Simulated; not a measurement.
# SrHg2O6, PBEsol: a self-consistent calculation at fixed positions

Program: an electronic-structure code (development build), plane waves with its own PAW datasets. The cell is a known structure type with other elements put in, then strained and with its atoms displaced. It was generated, and needn't be a real material.

## Input

Lengths are in Å, energies in eV and positions fractional. Keys for the starting density, mixing and convergence are left out.

```yaml
crystal:
  lattice:
    - [2.525727, 4.548499, -0.145931]
    - [-2.578095, 4.578734, -0.108584]
    - [-0.038009, -0.14955, 5.357164]
  atoms:
    - { symbol: Sr, position: [0.015128, 0.003389, 0.001371] }
    - { symbol: Hg, position: [0.332572, 0.329708, 0.522188] }
    - { symbol: Hg, position: [0.651596, 0.693095, 0.48569] }
    - { symbol: O, position: [0.348953, 0.622947, 0.305373] }
    - { symbol: O, position: [0.99615, 0.426235, 0.287391] }
    - { symbol: O, position: [0.620101, 0.027758, 0.319381] }
    - { symbol: O, position: [0.036334, 0.612171, 0.676235] }
    - { symbol: O, position: [0.611881, 0.352249, 0.743444] }
    - { symbol: O, position: [0.377954, 0.017329, 0.691952] }
kpoints:
  mp_grid: { grid: [4, 4, 4], shift: [0.0, 0.5, 0.5] }
magnetization:
  spin_polarized: false
scf:
  occupations: { method: fermi_dirac }
  lower_state_search: "off"
hamiltonian:
  pseudopotentials: { kind: paw }
  xc: pbesol
basis:
  ecutwfc: 420
```

## Result

- Free energy: -34176.7962 eV per cell, -3797.4218 eV per atom (its zero depends on the PAW datasets)
- Energy extrapolated to zero smearing: -34176.7142 eV per cell
- Valence electrons: 86
- k-points at the start of the run: 32
- Spin: not polarised

Electrons near each atom are the smooth valence density's integral over a sphere (radii in Å: Sr 1.40, Hg 1.40, O 0.95). The spheres may overlap, only waves up to 11 Å⁻¹ are summed, and the values aren't ionic charges.

| Atom | Electrons |
|---|---|
| Sr 1 | 8.06 |
| Hg 2 | 20.75 |
| Hg 3 | 19.62 |
| O 4 | 5.64 |
| O 5 | 5.68 |
| O 6 | 5.76 |
| O 7 | 5.91 |
| O 8 | 5.64 |
| O 9 | 5.82 |

Long-wave Fourier components of the smooth valence density, as its integral over the cell times exp(-iG·r), in electrons:

| h k l | d, Å | Re | Im |
|---|---|---|---|
| 0 0 1 | 5.351 | -35.9 | 0.80 |
| 1 1 0 | 4.558 | -15.0 | 4.50 |
| 0 1 0 | 4.476 | -11.6 | -0.10 |
| 1 0 0 | 4.430 | -14.4 | -3.29 |
| 1 1 -1 | 3.570 | 25.8 | -3.42 |
| 1 0 -1 | 3.481 | 17.5 | 3.24 |
| 0 1 -1 | 3.458 | 12.1 | -3.36 |
| 0 1 1 | 3.409 | 21.2 | -1.65 |
| 1 1 1 | 3.378 | 20.4 | -2.23 |
| 1 0 1 | 3.347 | 22.9 | -0.38 |
| 0 0 2 | 2.675 | 6.52 | 0.15 |
| 1 2 0 | 2.625 | 17.1 | -3.24 |
| 2 1 0 | 2.597 | 15.1 | -0.26 |
| 1 -1 0 | 2.552 | 10.8 | 1.15 |

This state isn't known to be the ground state.
